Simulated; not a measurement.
# B4Cl2Cd2Pb2, a composed functional: a self-consistent calculation at fixed positions

Program: an electronic-structure code (development build), plane waves with its own PAW datasets. The cell is a known structure type with other elements put in, then strained and with its atoms displaced. It was generated, and needn't be a real material.

## Input

Lengths are in Å, energies in eV and positions fractional. Keys for the starting density, mixing and convergence are left out.

```yaml
crystal:
  lattice:
    - [7.470747, 0.0252, -0.036409]
    - [0.013749, 4.022331, -0.071937]
    - [-1.220866, -0.107194, 5.999979]
  atoms:
    - { symbol: B, position: [0.860967, 0.261432, 0.507016] }
    - { symbol: B, position: [0.129506, 0.764546, 0.480348] }
    - { symbol: B, position: [0.403039, 0.248581, 0.531686] }
    - { symbol: B, position: [0.596756, 0.74835, 0.433616] }
    - { symbol: Cl, position: [0.829898, 0.730339, 0.038728] }
    - { symbol: Cl, position: [0.192002, 0.242374, 0.991864] }
    - { symbol: Cd, position: [0.876558, 0.713302, 0.655335] }
    - { symbol: Cd, position: [0.0907, 0.231988, 0.348333] }
    - { symbol: Pb, position: [0.594507, 0.235237, 0.311123] }
    - { symbol: Pb, position: [0.406792, 0.73233, 0.692505] }
kpoints:
  mp_grid: { grid: [3, 5, 3], shift: [0.0, 0.0, 0.0] }
magnetization:
  spin_polarized: false
scf:
  occupations: { method: fermi_dirac, width: 0.0657 }
  lower_state_search: "off"
hamiltonian:
  pseudopotentials: { kind: paw }
  xc: { exchange: r2scan, correlation: pbe }
basis:
  ecutwfc: 500
```

## Result

- Free energy: -43154.2898 eV per cell, -4315.4290 eV per atom (its zero depends on the PAW datasets)
- Energy extrapolated to zero smearing: -43154.2589 eV per cell
- Valence electrons: 94
- k-points at the start of the run: 23
- Spin: not polarised

Electrons near each atom are the smooth valence density's integral over a sphere (radii in Å: B 1.15, Cl 1.28, Cd 1.40, Pb 1.40). The spheres may overlap, only waves up to 11 Å⁻¹ are summed, and the values aren't ionic charges.

| Atom | Electrons |
|---|---|
| B 1 | 2.95 |
| B 2 | 2.71 |
| B 3 | 2.83 |
| B 4 | 2.89 |
| Cl 5 | 6.27 |
| Cl 6 | 6.26 |
| Cd 7 | 19.14 |
| Cd 8 | 19.19 |
| Pb 9 | 12.56 |
| Pb 10 | 12.35 |

Long-wave Fourier components of the smooth valence density, as its integral over the cell times exp(-iG·r), in electrons:

| h k l | d, Å | Re | Im |
|---|---|---|---|
| 1 0 0 | 7.314 | 12.7 | 2.77 |
| 0 0 1 | 5.991 | -26.6 | -1.49 |
| 1 0 -1 | 5.182 | 0.74 | 0.00 |
| 1 0 1 | 4.231 | -8.04 | -3.80 |
| 0 1 0 | 4.020 | -2.34 | -0.39 |
| 2 0 0 | 3.657 | 8.31 | 2.13 |
| 1 -1 0 | 3.524 | 14.5 | -1.57 |
| 1 1 0 | 3.522 | -16.5 | -4.77 |
| 2 0 -1 | 3.450 | 25.5 | 4.52 |
| 0 1 -1 | 3.394 | 37.0 | 6.22 |
| 0 1 1 | 3.286 | -35.0 | -4.82 |
| 1 1 -1 | 3.224 | 3.74 | 5.35 |
| 1 -1 -1 | 3.131 | -5.31 | 0.18 |
| 0 0 2 | 2.996 | -8.79 | -0.16 |

This state isn't known to be the ground state.
